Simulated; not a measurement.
# CdTm, PBE: a self-consistent calculation at fixed positions

Program: an electronic-structure code (development build), plane waves with its own PAW datasets. The cell is a known structure type with other elements put in, at an estimated volume. It was generated, and needn't be a real material.

## Input

Lengths are in Å, energies in eV and positions fractional. Keys for the starting density, mixing and convergence are left out.

```yaml
crystal:
  lattice:
    - [3.695388, 0.0, 0.0]
    - [0.0, 3.695388, 0.0]
    - [0.0, 0.0, 3.695388]
  atoms:
    - { symbol: Cd, position: [0.0, 0.0, 0.0] }
    - { symbol: Tm, position: [0.5, 0.5, 0.5] }
kpoints:
  mp_grid: { grid: [5, 5, 5], shift: [0.0, 0.0, 0.0] }
magnetization:
  spin_polarized: false
scf:
  occupations: { method: fermi_dirac, width: 0.1044 }
  lower_state_search: "off"
hamiltonian:
  pseudopotentials: { kind: paw }
  xc: pbe
basis:
  ecutwfc: 420
```

## Result

- Free energy: -21166.6741 eV per cell, -10583.3371 eV per atom (its zero depends on the PAW datasets)
- Energy extrapolated to zero smearing: -21166.4761 eV per cell
- Valence electrons: 43
- k-points at the start of the run: 10
- Spin: not polarised

Electrons near each atom are the smooth valence density's integral over a sphere (radii in Å: Cd 1.40, Tm 1.40). The spheres may overlap, only waves up to 11 Å⁻¹ are summed, and the values aren't ionic charges.

| Atom | Electrons |
|---|---|
| Cd 1 | 18.81 |
| Tm 2 | 20.88 |

Long-wave Fourier components of the smooth valence density, as its integral over the cell times exp(-iG·r), in electrons:

| h k l | d, Å | Re | Im |
|---|---|---|---|
| 0 0 1 | 3.695 | -2.28 | 0.00 |
| 0 1 0 | 3.695 | -2.28 | 0.00 |
| 1 0 0 | 3.695 | -2.28 | 0.00 |
| 0 1 1 | 2.613 | 26.6 | 0.00 |
| 0 1 -1 | 2.613 | 26.6 | 0.00 |
| 1 0 1 | 2.613 | 26.6 | 0.00 |
| 1 0 -1 | 2.613 | 26.6 | 0.00 |
| 1 1 0 | 2.613 | 26.6 | 0.00 |
| 1 -1 0 | 2.613 | 26.6 | 0.00 |
| 1 1 1 | 2.134 | -2.60 | 0.00 |
| 1 1 -1 | 2.134 | -2.60 | 0.00 |
| 1 -1 1 | 2.134 | -2.60 | 0.00 |
| 1 -1 -1 | 2.134 | -2.60 | 0.00 |
| 0 0 2 | 1.848 | 19.1 | 0.00 |

This state isn't known to be the ground state.
